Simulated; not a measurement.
# Ba4Y8, revPBE with spin-orbit coupling: a self-consistent calculation at fixed positions

Program: an electronic-structure code (development build), plane waves with its own PAW datasets. The cell is a known structure type with other elements put in, at an estimated volume. It was generated, and needn't be a real material.

## Input

Lengths are in Å, energies in eV and positions fractional. Keys for the starting density, mixing and convergence are left out.

```yaml
crystal:
  lattice:
    - [8.093724, 0.0, 0.0]
    - [0.0, 4.864573, 0.0]
    - [0.0, 0.0, 9.690327]
  atoms:
    - { symbol: Ba, position: [0.2495, 0.25, 0.117] }
    - { symbol: Ba, position: [0.2505, 0.75, 0.617] }
    - { symbol: Ba, position: [0.7495, 0.25, 0.383] }
    - { symbol: Ba, position: [0.7505, 0.75, 0.883] }
    - { symbol: "Y", position: [0.1443, 0.25, 0.4293] }
    - { symbol: "Y", position: [0.3557, 0.75, 0.9293] }
    - { symbol: "Y", position: [0.6443, 0.25, 0.0707] }
    - { symbol: "Y", position: [0.8557, 0.75, 0.5707] }
    - { symbol: "Y", position: [0.0295, 0.25, 0.8291] }
    - { symbol: "Y", position: [0.4705, 0.75, 0.3291] }
    - { symbol: "Y", position: [0.5295, 0.25, 0.6709] }
    - { symbol: "Y", position: [0.9705, 0.75, 0.1709] }
kpoints:
  mp_grid: { grid: [3, 4, 2], shift: [0.5, 0.5, 0.0] }
magnetization:
  noncollinear: true
  spin_orbit: true
scf:
  occupations: { method: fermi_dirac }
hamiltonian:
  pseudopotentials: { kind: paw_fr }
  xc: revpbe
basis:
  ecutwfc: 420
```

## Result

- Free energy: -54671.4086 eV per cell, -4555.9507 eV per atom (its zero depends on the PAW datasets)
- Energy extrapolated to zero smearing: -54671.1940 eV per cell
- Valence electrons: 128
- k-points at the start of the run: 8
- Spin: spinor wavefunctions, with every site's spin moment under 0.01 μB

Electrons near each atom are the smooth valence density's integral over a sphere (radii in Å: Ba 1.40, Y 1.40). The spheres may overlap, only waves up to 11 Å⁻¹ are summed, and the values aren't ionic charges.

| Atom | Electrons |
|---|---|
| Ba 1 | 7.62 |
| Ba 2 | 7.62 |
| Ba 3 | 7.62 |
| Ba 4 | 7.62 |
| Y 5 | 8.98 |
| Y 6 | 8.98 |
| Y 7 | 8.98 |
| Y 8 | 8.98 |
| Y 9 | 8.83 |
| Y 10 | 8.83 |
| Y 11 | 8.83 |
| Y 12 | 8.83 |

Long-wave Fourier components of the smooth valence density, as its integral over the cell times exp(-iG·r), in electrons:

| h k l | d, Å | Re | Im |
|---|---|---|---|
| 1 0 1 | 6.212 | -3.16 | 0.00 |
| 1 0 -1 | 6.212 | -3.16 | 0.00 |
| 0 0 2 | 4.845 | 5.31 | 0.00 |
| 0 1 1 | 4.348 | -2.19 | 0.00 |
| 0 1 -1 | 4.348 | 2.19 | 0.00 |
| 1 0 2 | 4.157 | 0.19 | 0.00 |
| 1 0 -2 | 4.157 | -0.19 | 0.00 |
| 2 0 0 | 4.047 | -1.74 | 0.00 |
| 1 1 1 | 3.830 | 2.10 | 0.00 |
| 1 1 -1 | 3.830 | 2.10 | 0.00 |
| 1 -1 1 | 3.830 | -2.10 | 0.00 |
| 1 -1 -1 | 3.830 | -2.10 | 0.00 |
| 2 0 1 | 3.734 | -2.70 | 0.00 |
| 2 0 -1 | 3.734 | 2.70 | 0.00 |

This state isn't known to be the ground state.
